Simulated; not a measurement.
# Se4Hg4Tl4, PBE: a self-consistent calculation at fixed positions

Program: an electronic-structure code (development build), plane waves with its own PAW datasets. The cell is a known structure type with other elements put in, at an estimated volume. It was generated, and needn't be a real material.

## Input

Lengths are in Å, energies in eV and positions fractional. Keys for the starting density, mixing and convergence are left out.

```yaml
crystal:
  lattice:
    - [7.613035, 0.0, 0.0]
    - [0.0, 4.722758, 0.0]
    - [0.0, 0.0, 8.849761]
  atoms:
    - { symbol: Se, position: [0.3179, 0.25, 0.1048] }
    - { symbol: Se, position: [0.1821, 0.75, 0.6048] }
    - { symbol: Se, position: [0.8179, 0.25, 0.3952] }
    - { symbol: Se, position: [0.6821, 0.75, 0.8952] }
    - { symbol: Hg, position: [0.6706, 0.25, 0.0822] }
    - { symbol: Hg, position: [0.8294, 0.75, 0.5822] }
    - { symbol: Hg, position: [0.1706, 0.25, 0.4178] }
    - { symbol: Hg, position: [0.3294, 0.75, 0.9178] }
    - { symbol: Tl, position: [0.5005, 0.25, 0.6772] }
    - { symbol: Tl, position: [0.9995, 0.75, 0.1772] }
    - { symbol: Tl, position: [0.0005, 0.25, 0.8228] }
    - { symbol: Tl, position: [0.4995, 0.75, 0.3228] }
kpoints:
  mp_grid: { grid: [3, 4, 2], shift: [0.0, 0.5, 0.5] }
magnetization:
  spin_polarized: false
scf:
  occupations: { method: cold, width: 0.0353 }
  lower_state_search: "off"
hamiltonian:
  pseudopotentials: { kind: paw }
  xc: pbe
basis:
  ecutwfc: 420
```

## Result

- Free energy: -122907.6693 eV per cell, -10242.3058 eV per atom (its zero depends on the PAW datasets)
- Energy extrapolated to zero smearing: -122907.6692 eV per cell
- Valence electrons: 196
- k-points at the start of the run: 4
- Spin: not polarised

Electrons near each atom are the smooth valence density's integral over a sphere (radii in Å: Se 1.40, Hg 1.40, Tl 1.40). The spheres may overlap, only waves up to 11 Å⁻¹ are summed, and the values aren't ionic charges.

| Atom | Electrons |
|---|---|
| Se 1 | 14.89 |
| Se 2 | 14.89 |
| Se 3 | 14.89 |
| Se 4 | 14.89 |
| Hg 5 | 18.55 |
| Hg 6 | 18.55 |
| Hg 7 | 18.55 |
| Hg 8 | 18.55 |
| Tl 9 | 11.15 |
| Tl 10 | 11.15 |
| Tl 11 | 11.15 |
| Tl 12 | 11.15 |

Long-wave Fourier components of the smooth valence density, as its integral over the cell times exp(-iG·r), in electrons:

| h k l | d, Å | Re | Im |
|---|---|---|---|
| 1 0 1 | 5.771 | -28.7 | 0.00 |
| 1 0 -1 | 5.771 | -28.7 | 0.00 |
| 0 0 2 | 4.425 | 22.7 | 0.00 |
| 0 1 1 | 4.167 | -29.5 | 0.00 |
| 0 1 -1 | 4.167 | 29.5 | 0.00 |
| 1 0 2 | 3.826 | 0.83 | 0.00 |
| 1 0 -2 | 3.826 | -0.83 | 0.00 |
| 2 0 0 | 3.807 | -30.6 | 0.00 |
| 1 1 1 | 3.655 | 8.84 | 0.00 |
| 1 1 -1 | 3.655 | 8.84 | 0.00 |
| 1 -1 1 | 3.655 | -8.84 | 0.00 |
| 1 -1 -1 | 3.655 | -8.84 | 0.00 |
| 2 0 1 | 3.497 | -1.11 | 0.00 |
| 2 0 -1 | 3.497 | 1.11 | 0.00 |

This state isn't known to be the ground state.
